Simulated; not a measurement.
# O6WSr2Ru, a composed functional: a self-consistent calculation at fixed positions

Program: an electronic-structure code (development build), plane waves with its own PAW datasets. The cell is a known structure type with other elements put in, then strained and with its atoms displaced. It was generated, and needn't be a real material.

## Input

Lengths are in Å, energies in eV and positions fractional. Keys for the starting density, mixing and convergence are left out.

```yaml
crystal:
  lattice:
    - [0.055122, 4.007989, 4.090874]
    - [3.905456, 0.02576, 4.120235]
    - [3.978997, 4.110892, -0.047781]
  atoms:
    - { symbol: O, position: [0.731133, 0.233271, 0.284529] }
    - { symbol: O, position: [0.297125, 0.699367, 0.267346] }
    - { symbol: O, position: [0.274813, 0.728385, 0.748044] }
    - { symbol: O, position: [0.763088, 0.198535, 0.760999] }
    - { symbol: O, position: [0.256082, 0.234946, 0.754006] }
    - { symbol: O, position: [0.751024, 0.715583, 0.29591] }
    - { symbol: W, position: [0.041365, 0.960571, 0.995607] }
    - { symbol: Sr, position: [0.247065, 0.241261, 0.252323] }
    - { symbol: Sr, position: [0.736494, 0.769196, 0.756417] }
    - { symbol: Ru, position: [0.554626, 0.487229, 0.490032] }
kpoints:
  mp_grid: { grid: [4, 4, 4], shift: [0.0, 0.5, 0.5] }
magnetization:
  spin_polarized: false
scf:
  occupations: { method: fermi_dirac }
  lower_state_search: "off"
hamiltonian:
  pseudopotentials: { kind: paw }
  xc: { exchange: r2scan, correlation: pbesol }
basis:
  ecutwfc: 500
```

## Result

- Free energy: -26857.5625 eV per cell, -2685.7563 eV per atom (its zero depends on the PAW datasets)
- Energy extrapolated to zero smearing: -26857.5183 eV per cell
- Valence electrons: 86
- k-points at the start of the run: 32
- Spin: not polarised

Electrons near each atom are the smooth valence density's integral over a sphere (radii in Å: O 0.95, W 1.40, Sr 1.40, Ru 1.40). The spheres may overlap, only waves up to 11 Å⁻¹ are summed, and the values aren't ionic charges.

| Atom | Electrons |
|---|---|
| O 1 | 5.80 |
| O 2 | 5.75 |
| O 3 | 5.84 |
| O 4 | 5.78 |
| O 5 | 5.71 |
| O 6 | 5.86 |
| W 7 | 12.60 |
| Sr 8 | 7.99 |
| Sr 9 | 8.02 |
| Ru 10 | 16.42 |

Long-wave Fourier components of the smooth valence density, as its integral over the cell times exp(-iG·r), in electrons:

| h k l | d, Å | Re | Im |
|---|---|---|---|
| 0 0 1 | 4.737 | -5.05 | -0.14 |
| 1 1 1 | 4.665 | -3.77 | 2.50 |
| 0 1 0 | 4.620 | -2.24 | 1.25 |
| 1 0 0 | 4.577 | -5.23 | 1.86 |
| 1 1 0 | 4.129 | 18.7 | -2.39 |
| 1 0 1 | 4.044 | 18.5 | -5.99 |
| 0 1 1 | 3.913 | 18.4 | 7.04 |
| 0 1 -1 | 2.917 | 17.1 | -2.70 |
| 2 1 1 | 2.862 | 14.5 | -4.55 |
| 1 1 2 | 2.859 | 15.6 | -1.52 |
| 1 0 -1 | 2.846 | 15.1 | -7.61 |
| 1 2 1 | 2.834 | 14.8 | 1.17 |
| 1 -1 0 | 2.768 | 14.6 | -2.28 |
| 1 1 -1 | 2.496 | -1.06 | 2.57 |

This state isn't known to be the ground state.
